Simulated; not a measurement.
# MnV, a composed functional: a self-consistent calculation at fixed positions

Program: an electronic-structure code (development build), plane waves with its own PAW datasets. The cell matches entry 1522977 of the Crystallography Open Database, at 1.028 times its volume per atom.

## Input

Lengths are in Å, energies in eV and positions fractional. Keys for the starting density, mixing and convergence are left out.

```yaml
crystal:
  lattice:
    - [2.92658888, 0.0, 0.0]
    - [0.0, 2.92658888, 0.0]
    - [0.0, 0.0, 2.92658888]
  atoms:
    - { symbol: Mn, position: [0.0, 0.0, 0.0], spin: 4.5 }
    - { symbol: V, position: [0.5, 0.5, 0.5], spin: 2.0 }
kpoints:
  mp_grid: { grid: [6, 6, 6], shift: [0, 0, 0] }
magnetization:
  spin_polarized: true
scf:
  occupations: { method: fermi_dirac, width: 0.1363 }
hamiltonian:
  pseudopotentials: { kind: paw }
  xc: { exchange: pbesol, correlation: pbesol, exx: { coeff: 0.244 } }
basis:
  ecutwfc: 420
```

## Result

- Free energy: -6768.2011 eV per cell, -3384.1005 eV per atom (its zero depends on the PAW datasets)
- Energy extrapolated to zero smearing: -6768.1866 eV per cell
- Valence electrons: 28
- k-points at the start of the run: 20
- Spin: collinear
- Total spin moment of the cell: about 0.1 μB

Electrons near each atom are the smooth valence density's integral over a sphere (radii in Å: Mn 1.40, V 1.40). The spheres may overlap, only waves up to 11 Å⁻¹ are summed, and the values aren't ionic charges. The spin moments are the program's own, from other spheres that don't overlap.

| Atom | Electrons | Spin moment, μB |
|---|---|---|
| Mn 1 | 14.88 | 2.95 |
| V 2 | 12.60 | -2.24 |

Long-wave Fourier components of the smooth valence density, as its integral over the cell times exp(-iG·r), in electrons:

| h k l | d, Å | Re | Im |
|---|---|---|---|
| 0 0 1 | 2.927 | 2.03 | 0.00 |
| 0 1 0 | 2.927 | 2.03 | 0.00 |
| 1 0 0 | 2.927 | 2.03 | 0.00 |
| 0 1 1 | 2.069 | 13.6 | 0.00 |
| 0 1 -1 | 2.069 | 13.6 | 0.00 |
| 1 0 1 | 2.069 | 13.6 | 0.00 |
| 1 0 -1 | 2.069 | 13.6 | 0.00 |
| 1 1 0 | 2.069 | 13.6 | 0.00 |
| 1 -1 0 | 2.069 | 13.6 | 0.00 |
| 1 1 1 | 1.690 | 1.56 | 0.00 |
| 1 1 -1 | 1.690 | 1.56 | 0.00 |
| 1 -1 1 | 1.690 | 1.56 | 0.00 |
| 1 -1 -1 | 1.690 | 1.56 | 0.00 |
| 0 0 2 | 1.463 | 8.50 | 0.00 |

This state isn't known to be the ground state.
